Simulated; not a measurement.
# K2TeCl6, a composed functional: a self-consistent calculation at fixed positions

Program: an electronic-structure code (development build), plane waves with its own PAW datasets. The cell is a known structure type with other elements put in, then strained and with its atoms displaced. It was generated, and needn't be a real material.

## Input

Lengths are in Å, energies in eV and positions fractional. Keys for the starting density, mixing and convergence are left out.

```yaml
crystal:
  lattice:
    - [0.012574, 5.294411, 5.314501]
    - [5.295089, -0.009134, 5.336209]
    - [5.294948, 5.315979, -0.008993]
  atoms:
    - { symbol: K, position: [0.240715, 0.247856, 0.277066] }
    - { symbol: K, position: [0.775484, 0.732065, 0.765228] }
    - { symbol: Te, position: [0.972749, 0.010923, 0.974606] }
    - { symbol: Cl, position: [0.752438, 0.283471, 0.224524] }
    - { symbol: Cl, position: [0.259358, 0.713732, 0.262528] }
    - { symbol: Cl, position: [0.237726, 0.782658, 0.765217] }
    - { symbol: Cl, position: [0.722601, 0.210918, 0.75536] }
    - { symbol: Cl, position: [0.242982, 0.25389, 0.755096] }
    - { symbol: Cl, position: [0.789531, 0.802735, 0.204717] }
kpoints:
  mp_grid: { grid: [2, 2, 2], shift: [0, 0, 0] }
magnetization:
  spin_polarized: false
scf:
  occupations: { method: cold, width: 0.2378 }
hamiltonian:
  pseudopotentials: { kind: paw }
  xc: { exchange: pbesol, correlation: pbesol, exx: { coeff: 0.163 } }
basis:
  ecutwfc: 420
```

## Result

The hybrid ran on the mesh above. Its free energy and density were then corrected to a 3×3×3 mesh, by adding the change that a PBEsol run showed between the two meshes.

- Free energy: -16358.2312 eV per cell, -1817.5812 eV per atom (its zero depends on the PAW datasets)
- Valence electrons: 76
- k-points at the start of the run: 8
- Spin: not polarised

Electrons near each atom are the smooth valence density's integral over a sphere (radii in Å: K 1.40, Te 1.40, Cl 1.28). The spheres may overlap, only waves up to 11 Å⁻¹ are summed, and the values aren't ionic charges.

| Atom | Electrons |
|---|---|
| K 1 | 7.76 |
| K 2 | 7.77 |
| Te 3 | 14.12 |
| Cl 4 | 6.15 |
| Cl 5 | 6.12 |
| Cl 6 | 6.24 |
| Cl 7 | 6.16 |
| Cl 8 | 6.17 |
| Cl 9 | 6.42 |

Long-wave Fourier components of the smooth valence density, as its integral over the cell times exp(-iG·r), in electrons:

| h k l | d, Å | Re | Im |
|---|---|---|---|
| 0 1 0 | 6.143 | 14.5 | -1.51 |
| 0 0 1 | 6.142 | 15.9 | 2.44 |
| 1 1 1 | 6.129 | 13.5 | 2.08 |
| 1 0 0 | 6.109 | 15.8 | 1.68 |
| 1 1 0 | 5.330 | 10.4 | 5.38 |
| 1 0 1 | 5.310 | 9.63 | 7.79 |
| 0 1 1 | 5.289 | 10.2 | 5.59 |
| 0 1 -1 | 3.772 | 13.9 | -2.36 |
| 1 2 1 | 3.759 | 13.7 | 11.4 |
| 1 1 2 | 3.752 | 12.7 | 0.56 |
| 2 1 1 | 3.751 | 13.5 | 1.11 |
| 1 0 -1 | 3.750 | 14.1 | 4.08 |
| 1 -1 0 | 3.743 | 13.4 | 1.41 |
| 1 2 0 | 3.217 | 7.01 | 2.57 |

This state isn't known to be the ground state.
